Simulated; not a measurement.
# Zn2Sn2Au2, PBE: a self-consistent calculation at fixed positions

Program: an electronic-structure code (development build), plane waves with its own PAW datasets. The cell is a known structure type with other elements put in, then strained and with its atoms displaced. It was generated, and needn't be a real material.

## Input

Lengths are in Å, energies in eV and positions fractional. Keys for the starting density, mixing and convergence are left out.

```yaml
crystal:
  lattice:
    - [2.12293, 3.884575, 0.024788]
    - [-2.19512, 3.926254, -0.02153]
    - [0.075606, 0.00307, 7.124362]
  atoms:
    - { symbol: Zn, position: [0.98824, 0.000418, 0.02807] }
    - { symbol: Zn, position: [0.975922, 0.014586, 0.528855] }
    - { symbol: Sn, position: [0.67787, 0.651087, 0.795701] }
    - { symbol: Sn, position: [0.33408, 0.340253, 0.295911] }
    - { symbol: Au, position: [0.658917, 0.685181, 0.219097] }
    - { symbol: Au, position: [0.333514, 0.336738, 0.719575] }
kpoints:
  mp_grid: { grid: [5, 5, 3], shift: [0.5, 0.5, 0.5] }
magnetization:
  spin_polarized: false
scf:
  occupations: { method: cold, width: 0.0144 }
  lower_state_search: "off"
hamiltonian:
  pseudopotentials: { kind: paw }
  xc: pbe
basis:
  ecutwfc: 420
```

## Result

- Free energy: -44984.4289 eV per cell, -7497.4048 eV per atom (its zero depends on the PAW datasets)
- Energy extrapolated to zero smearing: -44984.4289 eV per cell
- Valence electrons: 90
- k-points at the start of the run: 38
- Spin: not polarised

Electrons near each atom are the smooth valence density's integral over a sphere (radii in Å: Zn 1.40, Sn 1.40, Au 1.40). The spheres may overlap, only waves up to 11 Å⁻¹ are summed, and the values aren't ionic charges.

| Atom | Electrons |
|---|---|
| Zn 1 | 11.04 |
| Zn 2 | 11.05 |
| Sn 3 | 12.41 |
| Sn 4 | 12.41 |
| Au 5 | 18.01 |
| Au 6 | 18.03 |

Long-wave Fourier components of the smooth valence density, as its integral over the cell times exp(-iG·r), in electrons:

| h k l | d, Å | Re | Im |
|---|---|---|---|
| 0 0 1 | 7.123 | 0.05 | 0.07 |
| 1 1 0 | 3.905 | -4.87 | 2.00 |
| 0 1 0 | 3.809 | -4.77 | -0.30 |
| 1 0 0 | 3.748 | -4.83 | 2.11 |
| 0 0 2 | 3.562 | -23.1 | -6.32 |
| 1 1 1 | 3.426 | -6.73 | -7.81 |
| 1 1 -1 | 3.422 | 6.21 | -9.54 |
| 0 1 -1 | 3.385 | -8.15 | 11.3 |
| 1 0 1 | 3.343 | 6.44 | 9.01 |
| 0 1 1 | 3.333 | 8.51 | 7.35 |
| 1 0 -1 | 3.291 | -6.09 | 6.72 |
| 1 1 2 | 2.633 | 30.5 | -4.66 |
| 1 1 -2 | 2.630 | 29.6 | 5.54 |
| 0 1 -2 | 2.625 | 29.8 | 5.19 |

This state isn't known to be the ground state.
